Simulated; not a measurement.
# Te2Rb4O6, r2SCAN: a self-consistent calculation at fixed positions

Program: an electronic-structure code (development build), plane waves with its own PAW datasets. The cell is a slab in vacuum. It was generated, and needn't be a real material.

## Input

Lengths are in Å, energies in eV and positions fractional. Keys for the starting density, mixing and convergence are left out.

```yaml
crystal:
  lattice:
    - [6.656692, 0.0, 0.0]
    - [-3.519204, -5.664626, 0.0]
    - [0.0, 0.0, 16.112249]
  atoms:
    - { symbol: Te, position: [0.673091, 0.318759, 0.21593] }
    - { symbol: Te, position: [0.317833, 0.654946, 0.085831] }
    - { symbol: Rb, position: [0.300086, 0.63813, 0.336248] }
    - { symbol: Rb, position: [0.638357, 0.318314, 0.439888] }
    - { symbol: O, position: [0.527362, 0.757909, 0.160847] }
    - { symbol: O, position: [0.474769, 0.238567, 0.119202] }
    - { symbol: Rb, position: [0.012326, 0.994852, 0.145748] }
    - { symbol: Rb, position: [0.979426, 0.96715, 0.369402] }
    - { symbol: O, position: [0.790776, 0.177123, 0.281167] }
    - { symbol: O, position: [0.203919, 0.375749, 0.021254] }
    - { symbol: O, position: [0.198765, 0.821741, 0.014997] }
    - { symbol: O, position: [0.806258, 0.619049, 0.2892] }
kpoints:
  mp_grid: { grid: [3, 3, 1], shift: [0.0, 0.5, 0.0] }
magnetization:
  spin_polarized: false
scf:
  occupations: { method: fermi_dirac }
  lower_state_search: "off"
hamiltonian:
  pseudopotentials: { kind: paw }
  xc: r2scan
basis:
  ecutwfc: 500
```

## Result

- Free energy: -30503.5088 eV per cell, -2541.9591 eV per atom (its zero depends on the PAW datasets)
- Energy extrapolated to zero smearing: -30503.3968 eV per cell
- Valence electrons: 104
- k-points at the start of the run: 5
- Spin: not polarised

Electrons near each atom are the smooth valence density's integral over a sphere (radii in Å: Te 1.40, Rb 1.40, O 0.95). The spheres may overlap, only waves up to 11 Å⁻¹ are summed, and the values aren't ionic charges.

| Atom | Electrons |
|---|---|
| Te 1 | 14.53 |
| Te 2 | 14.91 |
| Rb 3 | 7.44 |
| Rb 4 | 7.45 |
| O 5 | 5.82 |
| O 6 | 5.55 |
| Rb 7 | 7.48 |
| Rb 8 | 7.54 |
| O 9 | 5.72 |
| O 10 | 5.54 |
| O 11 | 5.45 |
| O 12 | 5.62 |

Long-wave Fourier components of the smooth valence density, as its integral over the cell times exp(-iG·r), in electrons:

| h k l | d, Å | Re | Im |
|---|---|---|---|
| 0 0 1 | 16.112 | 20.8 | -69.1 |
| 0 0 2 | 8.056 | -8.39 | -14.8 |
| 1 -1 0 | 5.823 | -10.1 | -1.66 |
| 0 1 0 | 5.665 | -9.15 | -0.73 |
| 1 0 0 | 5.654 | -8.56 | -1.02 |
| 1 -1 1 | 5.476 | -7.00 | 16.3 |
| 1 -1 -1 | 5.476 | -0.81 | 3.93 |
| 0 0 3 | 5.371 | 3.04 | -15.3 |
| 0 1 1 | 5.344 | -6.65 | 13.6 |
| 0 1 -1 | 5.344 | -0.44 | 3.68 |
| 1 0 1 | 5.335 | 5.99 | -16.7 |
| 1 0 -1 | 5.335 | -17.1 | -29.7 |
| 1 -1 2 | 4.719 | 6.80 | 9.18 |
| 1 -1 -2 | 4.719 | -3.57 | 4.07 |

This state isn't known to be the ground state.
